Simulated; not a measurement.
# TeS, revPBE with spin-orbit coupling: a self-consistent calculation at fixed positions

Program: an electronic-structure code (development build), plane waves with its own PAW datasets. The cell is a known structure type with other elements put in, then strained and with its atoms displaced. It was generated, and needn't be a real material.

## Input

Lengths are in Å, energies in eV and positions fractional. Keys for the starting density, mixing and convergence are left out.

```yaml
crystal:
  lattice:
    - [-0.057377, 2.906281, 2.913113]
    - [2.940678, -0.044014, 2.899751]
    - [2.899622, 2.851862, -0.002958]
  atoms:
    - { symbol: Te, position: [0.563027, 0.526936, 0.41457] }
    - { symbol: S, position: [0.933238, 0.013097, 0.935717] }
kpoints:
  mp_grid: { grid: [5, 5, 5], shift: [0.0, 0.0, 0.0] }
magnetization:
  noncollinear: true
  spin_orbit: true
scf:
  occupations: { method: fermi_dirac }
hamiltonian:
  pseudopotentials: { kind: paw_fr }
  xc: revpbe
basis:
  ecutwfc: 420
```

## Result

- Free energy: -7892.4744 eV per cell, -3946.2372 eV per atom (its zero depends on the PAW datasets)
- Energy extrapolated to zero smearing: -7892.4441 eV per cell
- Valence electrons: 22
- k-points at the start of the run: 63
- Spin: spinor wavefunctions, with every site's spin moment under 0.01 μB

Electrons near each atom are the smooth valence density's integral over a sphere (radii in Å: Te 1.40, S 1.32). The spheres may overlap, only waves up to 11 Å⁻¹ are summed, and the values aren't ionic charges.

| Atom | Electrons |
|---|---|
| Te 1 | 13.97 |
| S 2 | 5.21 |

Long-wave Fourier components of the smooth valence density, as its integral over the cell times exp(-iG·r), in electrons:

| h k l | d, Å | Re | Im |
|---|---|---|---|
| 1 0 0 | 3.418 | -6.66 | 5.25 |
| 0 1 0 | 3.398 | -7.06 | 1.49 |
| 0 0 1 | 3.335 | -5.95 | -4.01 |
| 1 1 1 | 3.330 | -7.89 | 2.33 |
| 0 1 1 | 2.947 | 10.9 | 4.07 |
| 1 1 0 | 2.908 | 10.0 | -4.04 |
| 1 0 1 | 2.900 | 10.6 | 3.07 |
| 1 -1 0 | 2.103 | 7.08 | -0.96 |
| 1 0 -1 | 2.076 | 4.68 | -5.03 |
| 1 2 1 | 2.064 | 6.85 | -0.66 |
| 2 1 1 | 2.057 | 5.96 | -1.75 |
| 0 1 -1 | 2.050 | 5.62 | -4.51 |
| 1 1 2 | 2.033 | 5.68 | 3.74 |
| 1 -1 -1 | 1.793 | -3.31 | 3.64 |

This state isn't known to be the ground state.
